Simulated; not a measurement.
# CH4, B3LYP5: a self-consistent calculation at fixed positions

Program: an electronic-structure code (development build), plane waves with its own PAW datasets. The system is an isolated atom, molecule or cluster in a periodic box.

## Input

Lengths are in Å, energies in eV and positions fractional. Keys for the starting density, mixing and convergence are left out.

```yaml
crystal:
  lattice:
    - [8.472144, 0.0, 0.0]
    - [0.0, 8.834572, 0.0]
    - [0.0, 0.0, 8.816018]
  atoms:
    - { symbol: C, position: [0.484412615, 0.516392511, 0.500121026] }
    - { symbol: H, position: [0.538731006, 0.401477002, 0.504547674] }
    - { symbol: H, position: [0.58134833, 0.598522998, 0.499970882] }
    - { symbol: H, position: [0.422680114, 0.520730052, 0.402321952] }
    - { symbol: H, position: [0.41865167, 0.531105014, 0.597678048] }
kpoints:
  mp_grid: { grid: [1, 1, 1], shift: [0, 0, 0] }
magnetization:
  spin_polarized: false
scf:
  occupations: { method: fermi_dirac }
hamiltonian:
  pseudopotentials: { kind: paw }
  xc: b3lyp5
basis:
  ecutwfc: 420
```

## Result

- Free energy: -316.5658 eV per cell, -63.3132 eV per atom (its zero depends on the PAW datasets)
- Valence electrons: 8
- k-points at the start of the run: 1
- Spin: not polarised

Electrons near each atom are the smooth valence density's integral over a sphere (radii in Å: C 1.06, H 0.66). The spheres may overlap, only waves up to 11 Å⁻¹ are summed, and the values aren't ionic charges.

| Atom | Electrons |
|---|---|
| C 1 | 4.72 |
| H 2 | 0.85 |
| H 3 | 0.87 |
| H 4 | 0.98 |
| H 5 | 0.95 |

Long-wave Fourier components of the smooth valence density, as its integral over the cell times exp(-iG·r), in electrons:

| h k l | d, Å | Re | Im |
|---|---|---|---|
| 0 1 0 | 8.835 | -7.17 | 0.69 |
| 0 0 1 | 8.816 | -7.24 | 0.03 |
| 1 0 0 | 8.472 | -7.14 | -0.58 |
| 0 1 1 | 6.240 | 6.47 | -0.63 |
| 0 1 -1 | 6.240 | 6.50 | -0.59 |
| 1 1 0 | 6.115 | 6.47 | 0.07 |
| 1 -1 0 | 6.115 | 6.37 | 1.21 |
| 1 0 1 | 6.109 | 6.49 | 0.39 |
| 1 0 -1 | 6.109 | 6.48 | 0.43 |
| 1 1 1 | 5.024 | -5.84 | 0.05 |
| 1 1 -1 | 5.024 | -5.85 | -0.01 |
| 1 -1 1 | 5.024 | -5.81 | -0.98 |
| 1 -1 -1 | 5.024 | -5.78 | -0.97 |
| 0 2 0 | 4.417 | 5.20 | -1.15 |

This state isn't known to be the ground state.
